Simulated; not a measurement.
# Ba2HgCdAg2, a composed functional: a self-consistent calculation at fixed positions

Program: an electronic-structure code (development build), plane waves with its own PAW datasets. The cell is a crystal's, with a point defect. It was generated, and needn't be a real material.

## Input

Lengths are in Å, energies in eV and positions fractional. Keys for the starting density, mixing and convergence are left out.

```yaml
crystal:
  lattice:
    - [2.275909, 3.945672, -0.00506]
    - [-2.275605, 3.945497, -0.000972]
    - [-0.008027, -0.006839, 8.958239]
  atoms:
    - { symbol: Ba, position: [0.97934, 0.014534, 0.992408] }
    - { symbol: Ba, position: [0.974176, 0.017794, 0.496718] }
    - { symbol: Hg, position: [0.308431, 0.362382, 0.253184] }
    - { symbol: Cd, position: [0.67104, 0.652394, 0.754936] }
    - { symbol: Ag, position: [0.34211, 0.337808, 0.749251] }
    - { symbol: Ag, position: [0.662366, 0.664566, 0.256378] }
kpoints:
  mp_grid: { grid: [5, 5, 2], shift: [0.0, 0.0, 0.0] }
magnetization:
  spin_polarized: false
scf:
  occupations: { method: fermi_dirac }
  lower_state_search: "off"
hamiltonian:
  pseudopotentials: { kind: paw }
  xc: { exchange: r2scan, correlation: pbe }
basis:
  ecutwfc: 500
```

## Result

- Free energy: -49229.6162 eV per cell, -8204.9360 eV per atom (its zero depends on the PAW datasets)
- Energy extrapolated to zero smearing: -49229.5708 eV per cell
- Valence electrons: 98
- k-points at the start of the run: 26
- Spin: not polarised

Electrons near each atom are the smooth valence density's integral over a sphere (radii in Å: Ba 1.40, Hg 1.40, Cd 1.40, Ag 1.40). The spheres may overlap, only waves up to 11 Å⁻¹ are summed, and the values aren't ionic charges.

| Atom | Electrons |
|---|---|
| Ba 1 | 7.40 |
| Ba 2 | 7.40 |
| Hg 3 | 18.80 |
| Cd 4 | 18.97 |
| Ag 5 | 18.26 |
| Ag 6 | 18.27 |

Long-wave Fourier components of the smooth valence density, as its integral over the cell times exp(-iG·r), in electrons:

| h k l | d, Å | Re | Im |
|---|---|---|---|
| 0 0 1 | 8.958 | -0.61 | 0.38 |
| 0 0 2 | 4.479 | -52.1 | 3.58 |
| 1 1 0 | 3.946 | -17.2 | -0.06 |
| 1 0 0 | 3.943 | -18.7 | 1.44 |
| 0 1 0 | 3.943 | -24.0 | 0.44 |
| 1 1 -1 | 3.613 | -0.34 | -1.09 |
| 1 0 -1 | 3.612 | 2.78 | 2.35 |
| 0 1 1 | 3.610 | 1.42 | 0.83 |
| 1 1 1 | 3.609 | 0.78 | 0.53 |
| 0 1 -1 | 3.607 | -0.92 | -0.31 |
| 1 0 1 | 3.606 | -2.32 | -2.14 |
| 0 0 3 | 2.986 | 1.16 | -0.76 |
| 1 1 -2 | 2.963 | 28.3 | 1.66 |
| 1 0 -2 | 2.963 | 32.0 | 1.21 |

This state isn't known to be the ground state.
